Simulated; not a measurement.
# Se4Tl2Fe2, PBE: a self-consistent calculation at fixed positions

Program: an electronic-structure code (development build), plane waves with its own PAW datasets. The cell matches entry 1524708 of the Crystallography Open Database, at 1.032 times its volume per atom.

## Input

Lengths are in Å, energies in eV and positions fractional. Keys for the starting density, mixing and convergence are left out.

```yaml
crystal:
  lattice:
    - [0.0, 5.548392, 0.0]
    - [6.050173, -2.774196, 0.0]
    - [3.391937, 0.0, -6.335233]
  atoms:
    - { symbol: Se, position: [0.5357, 0.0714, 0.7101] }
    - { symbol: Se, position: [0.4643, 0.9286, 0.2899] }
    - { symbol: Tl, position: [0.1752, 0.3504, 0.3686] }
    - { symbol: Tl, position: [0.8248, 0.6496, 0.6314] }
    - { symbol: Fe, position: [0.2493, 0.0, 0.0] }
    - { symbol: Fe, position: [0.7507, 0.0, 0.0] }
    - { symbol: Se, position: [0.1783, 0.3566, 0.9093] }
    - { symbol: Se, position: [0.8217, 0.6434, 0.0907] }
kpoints:
  mp_grid: { grid: [4, 4, 3], shift: [0.0, 0.0, 0.5] }
magnetization:
  spin_polarized: false
scf:
  occupations: { method: fermi_dirac }
  lower_state_search: "off"
hamiltonian:
  pseudopotentials: { kind: paw }
  xc: pbe
basis:
  ecutwfc: 420
```

## Result

- Free energy: -53727.2957 eV per cell, -6715.9120 eV per atom (its zero depends on the PAW datasets)
- Energy extrapolated to zero smearing: -53727.1743 eV per cell
- Valence electrons: 122
- k-points at the start of the run: 17
- Spin: not polarised

Electrons near each atom are the smooth valence density's integral over a sphere (radii in Å: Se 1.40, Tl 1.40, Fe 1.40). The spheres may overlap, only waves up to 11 Å⁻¹ are summed, and the values aren't ionic charges.

| Atom | Electrons |
|---|---|
| Se 1 | 14.97 |
| Se 2 | 14.97 |
| Tl 3 | 11.12 |
| Tl 4 | 11.12 |
| Fe 5 | 15.74 |
| Fe 6 | 15.74 |
| Se 7 | 14.96 |
| Se 8 | 14.96 |

Long-wave Fourier components of the smooth valence density, as its integral over the cell times exp(-iG·r), in electrons:

| h k l | d, Å | Re | Im |
|---|---|---|---|
| 0 0 1 | 6.335 | 31.7 | 0.00 |
| 0 1 1 | 5.579 | 27.3 | 0.00 |
| 0 1 0 | 5.334 | 24.0 | 0.00 |
| 1 0 0 | 4.922 | -5.59 | 0.00 |
| 1 -1 0 | 4.922 | -5.59 | 0.00 |
| 1 0 1 | 4.376 | 5.23 | 0.00 |
| 1 -1 -1 | 4.376 | 5.23 | 0.00 |
| 0 1 2 | 3.559 | 25.4 | 0.00 |
| 1 0 -1 | 3.532 | 13.8 | 0.00 |
| 1 -1 1 | 3.532 | 13.8 | 0.00 |
| 0 1 -1 | 3.371 | 2.59 | 0.00 |
| 1 1 1 | 3.252 | -18.9 | 0.00 |
| 1 -2 -1 | 3.252 | -18.9 | 0.00 |
| 0 0 2 | 3.168 | 11.9 | 0.00 |

This state isn't known to be the ground state.
